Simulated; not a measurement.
# Zr2O8Ge2P, r2SCAN: a self-consistent calculation at fixed positions

Program: an electronic-structure code (development build), plane waves with its own PAW datasets. The cell is a crystal's, with a point defect. It was generated, and needn't be a real material.

## Input

Lengths are in Å, energies in eV and positions fractional. Keys for the starting density, mixing and convergence are left out.

```yaml
crystal:
  lattice:
    - [-0.077882, 5.102987, -0.004781]
    - [5.071574, -0.077882, -0.009512]
    - [2.507158, 2.517736, -5.546245]
  atoms:
    - { symbol: Zr, position: [0.503048, 0.502259, 0.004021] }
    - { symbol: Zr, position: [0.241868, 0.743671, 0.503239] }
    - { symbol: O, position: [0.252094, 0.346989, 0.834323] }
    - { symbol: O, position: [0.088728, 0.15969, 0.339708] }
    - { symbol: O, position: [0.914156, 0.811593, 0.828205] }
    - { symbol: O, position: [0.561931, 0.499027, 0.341527] }
    - { symbol: O, position: [0.496282, 0.908659, 0.660464] }
    - { symbol: O, position: [0.656349, 0.09198, 0.158349] }
    - { symbol: O, position: [0.845311, 0.414315, 0.677231] }
    - { symbol: O, position: [0.184111, 0.736714, 0.158597] }
    - { symbol: Ge, position: [0.991165, 0.004027, 0.995992] }
    - { symbol: Ge, position: [0.740965, 0.26093, 0.495679] }
    - { symbol: P, position: [0.84777, 0.26403, 0.172928] }
kpoints:
  mp_grid: { grid: [4, 4, 3], shift: [0.0, 0.0, 0.5] }
magnetization:
  spin_polarized: false
scf:
  occupations: { method: fermi_dirac }
  lower_state_search: "off"
hamiltonian:
  pseudopotentials: { kind: paw }
  xc: r2scan
basis:
  ecutwfc: 500
```

## Result

- Free energy: -22301.3739 eV per cell, -1715.4903 eV per atom (its zero depends on the PAW datasets)
- Energy extrapolated to zero smearing: -22301.3081 eV per cell
- Valence electrons: 105
- k-points at the start of the run: 26
- Spin: not polarised

Electrons near each atom are the smooth valence density's integral over a sphere (radii in Å: Zr 1.40, O 0.95, Ge 1.40, P 1.39). The spheres may overlap, only waves up to 11 Å⁻¹ are summed, and the values aren't ionic charges.

| Atom | Electrons |
|---|---|
| Zr 1 | 9.98 |
| Zr 2 | 9.80 |
| O 3 | 5.76 |
| O 4 | 5.80 |
| O 5 | 5.74 |
| O 6 | 5.81 |
| O 7 | 5.74 |
| O 8 | 6.29 |
| O 9 | 5.74 |
| O 10 | 5.71 |
| Ge 11 | 14.41 |
| Ge 12 | 14.79 |
| P 13 | 8.33 |

Long-wave Fourier components of the smooth valence density, as its integral over the cell times exp(-iG·r), in electrons:

| h k l | d, Å | Re | Im |
|---|---|---|---|
| 0 0 1 | 5.539 | 1.77 | -2.52 |
| 1 0 1 | 4.637 | 7.71 | -2.31 |
| 1 0 0 | 4.630 | 5.74 | 6.89 |
| 0 1 1 | 4.617 | 0.91 | 3.40 |
| 0 1 0 | 4.603 | 1.94 | -7.79 |
| 1 -1 0 | 3.652 | -2.94 | 1.45 |
| 1 1 1 | 3.542 | -0.52 | -3.37 |
| 1 -1 -1 | 3.051 | 27.5 | 0.73 |
| 1 -1 1 | 3.047 | 29.6 | 3.25 |
| 1 0 2 | 2.994 | 6.87 | 8.04 |
| 0 1 2 | 2.990 | 8.20 | -7.66 |
| 1 1 2 | 2.990 | 29.0 | 0.62 |
| 1 0 -1 | 2.988 | 8.02 | -7.15 |
| 0 1 -1 | 2.979 | 10.6 | 7.21 |

This state isn't known to be the ground state.
